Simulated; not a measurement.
# InKRb2F6, BLYP: a self-consistent calculation at fixed positions

Program: an electronic-structure code (development build), plane waves with its own PAW datasets. The cell is strained, with displaced atoms. It was generated, and needn't be a real material.

## Input

Lengths are in Å, energies in eV and positions fractional. Keys for the starting density, mixing and convergence are left out.

```yaml
crystal:
  lattice:
    - [-0.141463, 4.725005, 4.50895]
    - [4.543789, -0.15787, 4.525356]
    - [4.492815, 4.690438, -0.106896]
  atoms:
    - { symbol: In, position: [0.995993, 0.996218, 0.023531] }
    - { symbol: K, position: [0.484283, 0.505396, 0.50826] }
    - { symbol: Rb, position: [0.278419, 0.238704, 0.248693] }
    - { symbol: Rb, position: [0.729291, 0.773411, 0.734856] }
    - { symbol: F, position: [0.216903, 0.244139, 0.787575] }
    - { symbol: F, position: [0.756563, 0.763248, 0.237617] }
    - { symbol: F, position: [0.769529, 0.227515, 0.231504] }
    - { symbol: F, position: [0.239959, 0.762692, 0.762453] }
    - { symbol: F, position: [0.248259, 0.740918, 0.24666] }
    - { symbol: F, position: [0.782913, 0.185463, 0.783872] }
kpoints:
  mp_grid: { grid: [4, 4, 4], shift: [0.5, 0.0, 0.0] }
magnetization:
  spin_polarized: false
scf:
  occupations: { method: methfessel_paxton, width: 0.0876 }
  lower_state_search: "off"
hamiltonian:
  pseudopotentials: { kind: paw }
  xc: blyp
basis:
  ecutwfc: 420
```

## Result

- Free energy: -18592.0967 eV per cell, -1859.2097 eV per atom (its zero depends on the PAW datasets)
- Energy extrapolated to zero smearing: -18592.0967 eV per cell
- Valence electrons: 82
- k-points at the start of the run: 32
- Spin: not polarised

Electrons near each atom are the smooth valence density's integral over a sphere (radii in Å: In 1.40, K 1.40, Rb 1.40, F 0.96). The spheres may overlap, only waves up to 11 Å⁻¹ are summed, and the values aren't ionic charges.

| Atom | Electrons |
|---|---|
| In 1 | 11.42 |
| K 2 | 7.97 |
| Rb 3 | 7.42 |
| Rb 4 | 7.42 |
| F 5 | 6.68 |
| F 6 | 6.68 |
| F 7 | 6.71 |
| F 8 | 6.67 |
| F 9 | 6.66 |
| F 10 | 6.67 |

Long-wave Fourier components of the smooth valence density, as its integral over the cell times exp(-iG·r), in electrons:

| h k l | d, Å | Re | Im |
|---|---|---|---|
| 0 1 0 | 5.445 | 9.12 | 1.03 |
| 1 0 0 | 5.425 | 5.43 | -0.46 |
| 0 0 1 | 5.373 | 7.36 | -1.41 |
| 1 1 1 | 5.209 | 6.76 | -1.00 |
| 1 0 1 | 4.782 | 17.9 | 1.15 |
| 0 1 1 | 4.585 | 17.1 | -2.12 |
| 1 1 0 | 4.569 | 17.2 | 2.64 |
| 1 -1 0 | 3.381 | 12.4 | 6.47 |
| 0 1 -1 | 3.349 | 12.5 | -3.47 |
| 1 0 -1 | 3.270 | 11.7 | 0.21 |
| 2 1 1 | 3.260 | 11.0 | -0.46 |
| 1 1 2 | 3.243 | 10.9 | -2.68 |
| 1 2 1 | 3.204 | 10.7 | 1.83 |
| 1 -1 1 | 2.910 | -1.87 | 0.13 |

This state isn't known to be the ground state.
